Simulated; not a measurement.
# Se2CeRb, r2SCAN with spin-orbit coupling: a self-consistent calculation at fixed positions

Program: an electronic-structure code (development build), plane waves with its own PAW datasets. The cell matches entry 4318770 of the Crystallography Open Database, at 0.991 times its volume per atom.

## Input

Lengths are in Å, energies in eV and positions fractional. Keys for the starting density, mixing and convergence are left out.

```yaml
crystal:
  lattice:
    - [2.186657, 3.787399, 0.0]
    - [-2.186657, 3.787399, 0.0]
    - [-2.186657, 1.262463, 7.860194]
  atoms:
    - { symbol: Se, position: [0.2345, 0.531, 0.7035] }
    - { symbol: Se, position: [0.7655, 0.469, 0.2965] }
    - { symbol: Ce, position: [0.5, 0.0, 0.5], spin: 1, spin_axis: [-0.26486, 0.15292, 0.95208] }
    - { symbol: Rb, position: [0.0, 0.0, 0.0] }
kpoints:
  mp_grid: { grid: [5, 5, 3], shift: [0.0, 0.0, 0.5] }
magnetization:
  noncollinear: true
  spin_orbit: true
scf:
  occupations: { method: fermi_dirac }
hamiltonian:
  pseudopotentials: { kind: paw_fr }
  xc: r2scan
basis:
  ecutwfc: 500
```

## Result

- Free energy: -20806.8618 eV per cell, -5201.7155 eV per atom (its zero depends on the PAW datasets)
- Energy extrapolated to zero smearing: -20806.8561 eV per cell
- Valence electrons: 53
- k-points at the start of the run: 38
- Spin: spinor wavefunctions
- Total spin moment of the cell: about (-0.3, 0.1, 0.9) μB

Electrons near each atom are the smooth valence density's integral over a sphere (radii in Å: Se 1.40, Ce 1.40, Rb 1.40). The spheres may overlap, only waves up to 11 Å⁻¹ are summed, and the values aren't ionic charges. The spin moments are the program's own, under a smooth weight round each atom that overlaps its neighbours', so an atom can show some of a neighbour's spin and they needn't add up to the total.

| Atom | Electrons | Spin moment (x, y, z), μB |
|---|---|---|
| Se 1 | 15.13 | 0.00, 0.00, -0.02 |
| Se 2 | 15.13 | 0.00, 0.00, -0.02 |
| Ce 3 | 9.23 | -0.25, 0.14, 0.88 |
| Rb 4 | 7.47 | 0.00, 0.00, 0.00 |

Long-wave Fourier components of the smooth valence density, as its integral over the cell times exp(-iG·r), in electrons:

| h k l | d, Å | Re | Im |
|---|---|---|---|
| 0 0 1 | 7.860 | -11.1 | 0.00 |
| 0 0 2 | 3.930 | -9.23 | 0.00 |
| 0 1 1 | 3.740 | 1.56 | 0.00 |
| 1 0 0 | 3.740 | 1.56 | 0.00 |
| 1 1 0 | 3.740 | 1.56 | 0.00 |
| 0 1 0 | 3.606 | -12.9 | 0.00 |
| 1 0 -1 | 3.606 | -12.9 | 0.00 |
| 1 1 1 | 3.606 | -12.9 | 0.00 |
| 1 1 -1 | 3.187 | 30.7 | 0.00 |
| 0 1 2 | 3.187 | 30.7 | 0.00 |
| 1 0 1 | 3.187 | 30.7 | 0.00 |
| 0 1 -1 | 2.953 | 9.75 | 0.00 |
| 1 0 -2 | 2.953 | 9.75 | 0.00 |
| 1 1 2 | 2.953 | 9.75 | 0.00 |

This state isn't known to be the ground state. An open f shell has many self-consistent states, and a run often ends in a higher one.
